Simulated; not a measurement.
# Ho4InGe4Ru2, PBE: a self-consistent calculation at fixed positions

Program: an electronic-structure code (development build), plane waves with its own PAW datasets. The cell is a known structure type with other elements put in, then strained and with its atoms displaced. It was generated, and needn't be a real material.

## Input

Lengths are in Å, energies in eV and positions fractional. Keys for the starting density, mixing and convergence are left out.

```yaml
crystal:
  lattice:
    - [-0.076255, 4.226936, 0.082377]
    - [7.74677, -2.252773, -0.046116]
    - [2.236057, -0.170283, -6.834439]
  atoms:
    - { symbol: Ho, position: [0.430716, 0.828049, 0.390375] }
    - { symbol: Ho, position: [0.595553, 0.175797, 0.614026] }
    - { symbol: Ho, position: [0.333226, 0.702596, 0.930607] }
    - { symbol: Ho, position: [0.657741, 0.310102, 0.059741] }
    - { symbol: In, position: [0.028209, 0.998361, 0.012117] }
    - { symbol: Ge, position: [0.209957, 0.404243, 0.741445] }
    - { symbol: Ge, position: [0.819504, 0.609822, 0.253252] }
    - { symbol: Ge, position: [0.052724, 0.123048, 0.358363] }
    - { symbol: Ge, position: [0.930601, 0.862424, 0.65338] }
    - { symbol: Ru, position: [0.230876, 0.450128, 0.356689] }
    - { symbol: Ru, position: [0.795529, 0.584314, 0.62402] }
kpoints:
  mp_grid: { grid: [5, 3, 3], shift: [0.0, 0.0, 0.5] }
magnetization:
  spin_polarized: false
scf:
  occupations: { method: fermi_dirac }
  lower_state_search: "off"
hamiltonian:
  pseudopotentials: { kind: paw }
  xc: pbe
basis:
  ecutwfc: 420
```

## Result

- Free energy: -79809.7481 eV per cell, -7255.4316 eV per atom (its zero depends on the PAW datasets)
- Energy extrapolated to zero smearing: -79808.3934 eV per cell
- Valence electrons: 185
- k-points at the start of the run: 23
- Spin: not polarised

Electrons near each atom are the smooth valence density's integral over a sphere (radii in Å: Ho 1.40, In 1.40, Ge 1.40, Ru 1.40). The spheres may overlap, only waves up to 11 Å⁻¹ are summed, and the values aren't ionic charges.

| Atom | Electrons |
|---|---|
| Ho 1 | 19.08 |
| Ho 2 | 19.00 |
| Ho 3 | 19.02 |
| Ho 4 | 18.97 |
| In 5 | 11.50 |
| Ge 6 | 13.14 |
| Ge 7 | 13.26 |
| Ge 8 | 13.22 |
| Ge 9 | 13.49 |
| Ru 10 | 15.25 |
| Ru 11 | 15.39 |

Long-wave Fourier components of the smooth valence density, as its integral over the cell times exp(-iG·r), in electrons:

| h k l | d, Å | Re | Im |
|---|---|---|---|
| 0 1 0 | 7.324 | -12.9 | 5.05 |
| 0 0 1 | 6.829 | -18.3 | -0.05 |
| 0 1 1 | 6.013 | -6.34 | -1.78 |
| 0 1 -1 | 4.364 | -5.31 | -2.08 |
| 1 -1 0 | 4.082 | -5.79 | -1.27 |
| 1 0 0 | 4.033 | -2.35 | 0.12 |
| 0 2 1 | 3.748 | -10.5 | -0.71 |
| 1 -1 -1 | 3.712 | -9.32 | -3.30 |
| 0 2 0 | 3.662 | -13.5 | -1.39 |
| 1 0 1 | 3.550 | -3.42 | -4.79 |
| 0 1 2 | 3.545 | -4.87 | -1.15 |
| 0 0 2 | 3.415 | 4.54 | -0.71 |
| 1 0 -1 | 3.401 | 0.86 | -3.00 |
| 1 -1 1 | 3.327 | -0.64 | -5.28 |

This state isn't known to be the ground state.
